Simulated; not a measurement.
# Hf2H4, PBE: a self-consistent calculation at fixed positions

Program: an electronic-structure code (development build), plane waves with its own PAW datasets. The cell is a known structure type with other elements put in, at an estimated volume. It was generated, and needn't be a real material.

## Input

Lengths are in Å, energies in eV and positions fractional. Keys for the starting density, mixing and convergence are left out.

```yaml
crystal:
  lattice:
    - [0.0, 3.235195, 3.235195]
    - [3.235195, 0.0, 3.235195]
    - [3.235195, 3.235195, 0.0]
  atoms:
    - { symbol: Hf, position: [0.0, 0.0, 0.0] }
    - { symbol: Hf, position: [0.25, 0.25, 0.25] }
    - { symbol: H, position: [0.625, 0.625, 0.625] }
    - { symbol: H, position: [0.125, 0.625, 0.625] }
    - { symbol: H, position: [0.625, 0.625, 0.125] }
    - { symbol: H, position: [0.625, 0.125, 0.625] }
kpoints:
  mp_grid: { grid: [5, 5, 5], shift: [0.0, 0.0, 0.0] }
magnetization:
  spin_polarized: false
scf:
  occupations: { method: fermi_dirac }
  lower_state_search: "off"
hamiltonian:
  pseudopotentials: { kind: paw }
  xc: pbe
basis:
  ecutwfc: 420
```

## Result

- Free energy: -31500.7553 eV per cell, -5250.1259 eV per atom (its zero depends on the PAW datasets)
- Energy extrapolated to zero smearing: -31500.6546 eV per cell
- Valence electrons: 56
- k-points at the start of the run: 10
- Spin: not polarised

Electrons near each atom are the smooth valence density's integral over a sphere (radii in Å: Hf 1.40, H 0.66). The spheres may overlap, only waves up to 11 Å⁻¹ are summed, and the values aren't ionic charges.

| Atom | Electrons |
|---|---|
| Hf 1 | 24.05 |
| Hf 2 | 24.05 |
| H 3 | 0.52 |
| H 4 | 0.52 |
| H 5 | 0.52 |
| H 6 | 0.52 |

Long-wave Fourier components of the smooth valence density, as its integral over the cell times exp(-iG·r), in electrons:

| h k l | d, Å | Re | Im |
|---|---|---|---|
| 0 0 1 | 3.736 | 18.5 | -18.5 |
| 0 1 0 | 3.736 | 18.5 | -18.5 |
| 1 0 0 | 3.736 | 18.5 | -18.5 |
| 1 1 1 | 3.736 | 18.5 | 18.5 |
| 0 1 -1 | 2.288 | 28.0 | 0.00 |
| 1 0 -1 | 2.288 | 28.0 | 0.00 |
| 1 1 2 | 2.288 | 28.0 | 0.00 |
| 1 2 1 | 2.288 | 28.0 | 0.00 |
| 1 -1 0 | 2.288 | 28.0 | 0.00 |
| 2 1 1 | 2.288 | 28.0 | 0.00 |
| 0 1 2 | 1.951 | 12.3 | 12.3 |
| 0 2 1 | 1.951 | 12.3 | 12.3 |
| 1 0 2 | 1.951 | 12.3 | 12.3 |
| 1 1 -1 | 1.951 | 12.3 | -12.3 |

This state isn't known to be the ground state.
